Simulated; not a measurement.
# BiBa2Sb2, LDA: a self-consistent calculation at fixed positions

Program: an electronic-structure code (development build), plane waves with its own PAW datasets. The cell is a known structure type with other elements put in, at an estimated volume, with no exact symmetry. It was generated, and needn't be a real material.

## Input

Lengths are in Å, energies in eV and positions fractional. Keys for the starting density, mixing and convergence are left out.

```yaml
crystal:
  lattice:
    - [-2.53366628, 4.00148074, 5.1553351]
    - [4.92695912, 0.02637239, -0.08857597]
    - [2.57588136, 3.90504574, -5.05996998]
  atoms:
    - { symbol: Bi, position: [0.994693, 0.019122, 0.005564] }
    - { symbol: Ba, position: [0.702185, 0.23514, 0.275747] }
    - { symbol: Ba, position: [0.285035, 0.809744, 0.715247] }
    - { symbol: Sb, position: [0.67221, 0.484988, 0.723867] }
    - { symbol: Sb, position: [0.292285, 0.505689, 0.284918] }
kpoints:
  mp_grid: { grid: [3, 4, 3], shift: [0.0, 0.5, 0.0] }
magnetization:
  spin_polarized: false
scf:
  occupations: { method: fermi_dirac, width: 0.0518 }
  lower_state_search: "off"
hamiltonian:
  pseudopotentials: { kind: paw }
  xc: lda
basis:
  ecutwfc: 420
```

## Result

- Free energy: -36320.7250 eV per cell, -7264.1450 eV per atom (its zero depends on the PAW datasets)
- Energy extrapolated to zero smearing: -36320.7111 eV per cell
- Valence electrons: 65
- k-points at the start of the run: 18
- Spin: not polarised

Electrons near each atom are the smooth valence density's integral over a sphere (radii in Å: Bi 1.40, Ba 1.40, Sb 1.40). The spheres may overlap, only waves up to 11 Å⁻¹ are summed, and the values aren't ionic charges.

| Atom | Electrons |
|---|---|
| Bi 1 | 12.77 |
| Ba 2 | 7.34 |
| Ba 3 | 7.34 |
| Sb 4 | 13.09 |
| Sb 5 | 13.08 |

Long-wave Fourier components of the smooth valence density, as its integral over the cell times exp(-iG·r), in electrons:

| h k l | d, Å | Re | Im |
|---|---|---|---|
| 1 0 0 | 6.305 | -0.73 | -0.80 |
| 0 0 1 | 6.157 | 4.91 | -0.37 |
| 1 0 -1 | 5.060 | 23.7 | 3.99 |
| 1 -1 -1 | 4.492 | -9.67 | -0.09 |
| 0 1 0 | 4.366 | -9.50 | -2.34 |
| 0 1 1 | 4.201 | 5.36 | -0.39 |
| 1 -1 0 | 4.159 | 6.65 | 0.22 |
| 1 0 1 | 3.952 | 2.04 | -0.86 |
| 2 -1 -1 | 3.283 | 24.2 | 5.23 |
| 1 -1 -2 | 3.261 | 16.8 | 2.96 |
| 1 1 0 | 3.204 | 22.9 | -0.26 |
| 2 0 0 | 3.152 | -11.4 | -2.95 |
| 0 1 -1 | 3.146 | 17.2 | -1.69 |
| 2 0 -1 | 3.130 | 3.46 | -1.32 |

This state isn't known to be the ground state.
